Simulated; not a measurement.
# Mg2Cu4F6, r2SCAN: a self-consistent calculation at fixed positions

Program: an electronic-structure code (development build), plane waves with its own PAW datasets. The cell is a known structure type with other elements put in, at an estimated volume. It was generated, and needn't be a real material.

## Input

Lengths are in Å, energies in eV and positions fractional. Keys for the starting density, mixing and convergence are left out.

```yaml
crystal:
  lattice:
    - [4.207535, 0.0, 0.0]
    - [0.0, 9.835114, 0.0]
    - [0.0, 0.0, 3.355509]
  atoms:
    - { symbol: Mg, position: [0.25, 0.25, 0.369] }
    - { symbol: Mg, position: [0.75, 0.75, 0.631] }
    - { symbol: Cu, position: [0.75, 0.086, 0.82] }
    - { symbol: Cu, position: [0.75, 0.414, 0.82] }
    - { symbol: Cu, position: [0.25, 0.914, 0.18] }
    - { symbol: Cu, position: [0.25, 0.586, 0.18] }
    - { symbol: F, position: [0.75, 0.25, 0.453] }
    - { symbol: F, position: [0.25, 0.75, 0.547] }
    - { symbol: F, position: [0.25, 0.094, 0.869] }
    - { symbol: F, position: [0.25, 0.406, 0.869] }
    - { symbol: F, position: [0.75, 0.906, 0.131] }
    - { symbol: F, position: [0.75, 0.594, 0.131] }
kpoints:
  mp_grid: { grid: [4, 2, 5], shift: [0.0, 0.0, 0.5] }
magnetization:
  spin_polarized: false
scf:
  occupations: { method: fermi_dirac, width: 0.0349 }
  lower_state_search: "off"
hamiltonian:
  pseudopotentials: { kind: paw }
  xc: r2scan
basis:
  ecutwfc: 500
```

## Result

- Free energy: -35236.1883 eV per cell, -2936.3490 eV per atom (its zero depends on the PAW datasets)
- Energy extrapolated to zero smearing: -35236.1843 eV per cell
- Valence electrons: 138
- k-points at the start of the run: 18
- Spin: not polarised

Electrons near each atom are the smooth valence density's integral over a sphere (radii in Å: Mg 1.40, Cu 1.40, F 0.96). The spheres may overlap, only waves up to 11 Å⁻¹ are summed, and the values aren't ionic charges.

| Atom | Electrons |
|---|---|
| Mg 1 | 9.01 |
| Mg 2 | 9.01 |
| Cu 3 | 18.58 |
| Cu 4 | 18.58 |
| Cu 5 | 18.58 |
| Cu 6 | 18.58 |
| F 7 | 6.77 |
| F 8 | 6.77 |
| F 9 | 6.76 |
| F 10 | 6.76 |
| F 11 | 6.76 |
| F 12 | 6.76 |

Long-wave Fourier components of the smooth valence density, as its integral over the cell times exp(-iG·r), in electrons:

| h k l | d, Å | Re | Im |
|---|---|---|---|
| 0 2 0 | 4.918 | 12.3 | 0.00 |
| 1 1 0 | 3.868 | 16.2 | 0.00 |
| 1 -1 0 | 3.868 | -16.2 | 0.00 |
| 0 0 1 | 3.356 | 20.6 | 0.00 |
| 0 1 1 | 3.176 | 23.2 | 0.00 |
| 0 1 -1 | 3.176 | -23.2 | 0.00 |
| 0 2 1 | 2.772 | 35.8 | 0.00 |
| 0 2 -1 | 2.772 | 35.8 | 0.00 |
| 1 0 1 | 2.623 | -41.7 | 0.00 |
| 1 0 -1 | 2.623 | 41.7 | 0.00 |
| 1 3 0 | 2.586 | 38.1 | 0.00 |
| 1 -3 0 | 2.586 | -38.1 | 0.00 |
| 1 1 1 | 2.535 | 3.84 | 0.00 |
| 1 1 -1 | 2.535 | 3.84 | 0.00 |

This state isn't known to be the ground state.
